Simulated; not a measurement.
# Ba3Cd2Sb4, r2SCAN: a self-consistent calculation at fixed positions

Program: an electronic-structure code (development build), plane waves with its own PAW datasets. The cell matches entry 4306710 of the Crystallography Open Database, at 0.995 times its volume per atom.

## Input

Lengths are in Å, energies in eV and positions fractional. Keys for the starting density, mixing and convergence are left out.

```yaml
crystal:
  lattice:
    - [0.0, 4.859684, 0.0]
    - [8.903231, -2.429842, 0.0]
    - [2.900286, 0.0, -7.101978]
  atoms:
    - { symbol: Ba, position: [0.14194, 0.28388, 0.40969] }
    - { symbol: Ba, position: [0.85806, 0.71612, 0.59031] }
    - { symbol: Ba, position: [0.0, 0.0, 0.0] }
    - { symbol: Cd, position: [0.33167, 0.66334, 0.97174] }
    - { symbol: Cd, position: [0.66833, 0.33666, 0.02826] }
    - { symbol: Sb, position: [0.20771, 0.41542, 0.80346] }
    - { symbol: Sb, position: [0.79229, 0.58458, 0.19654] }
    - { symbol: Sb, position: [0.49775, 0.9955, 0.68486] }
    - { symbol: Sb, position: [0.50225, 0.0045, 0.31514] }
kpoints:
  mp_grid: { grid: [4, 3, 3], shift: [0.0, 0.5, 0.0] }
magnetization:
  spin_polarized: false
scf:
  occupations: { method: gaussian, width: 0.0483 }
  lower_state_search: "off"
hamiltonian:
  pseudopotentials: { kind: paw }
  xc: r2scan
basis:
  ecutwfc: 500
```

## Result

- Free energy: -60434.8546 eV per cell, -6714.9838 eV per atom (its zero depends on the PAW datasets)
- Energy extrapolated to zero smearing: -60434.8536 eV per cell
- Valence electrons: 130
- k-points at the start of the run: 19
- Spin: not polarised

Electrons near each atom are the smooth valence density's integral over a sphere (radii in Å: Ba 1.40, Cd 1.40, Sb 1.40). The spheres may overlap, only waves up to 11 Å⁻¹ are summed, and the values aren't ionic charges.

| Atom | Electrons |
|---|---|
| Ba 1 | 7.35 |
| Ba 2 | 7.35 |
| Ba 3 | 7.38 |
| Cd 4 | 18.73 |
| Cd 5 | 18.73 |
| Sb 6 | 13.21 |
| Sb 7 | 13.21 |
| Sb 8 | 13.21 |
| Sb 9 | 13.21 |

Long-wave Fourier components of the smooth valence density, as its integral over the cell times exp(-iG·r), in electrons:

| h k l | d, Å | Re | Im |
|---|---|---|---|
| 0 1 0 | 8.242 | -10.9 | 0.00 |
| 0 0 1 | 7.102 | 29.0 | 0.00 |
| 0 1 1 | 6.800 | -27.9 | 0.00 |
| 1 0 0 | 4.661 | -20.1 | 0.00 |
| 1 -1 0 | 4.661 | -20.1 | 0.00 |
| 0 1 -1 | 4.590 | -24.4 | 0.00 |
| 0 2 1 | 4.349 | -18.5 | 0.00 |
| 0 2 0 | 4.121 | 13.8 | 0.00 |
| 1 0 1 | 4.103 | 16.2 | 0.00 |
| 1 -1 -1 | 4.103 | 16.2 | 0.00 |
| 0 1 2 | 3.829 | -4.70 | 0.00 |
| 1 0 -1 | 3.719 | -24.9 | 0.00 |
| 1 -1 1 | 3.719 | -24.9 | 0.00 |
| 1 1 0 | 3.640 | -8.65 | 0.00 |

This state isn't known to be the ground state.
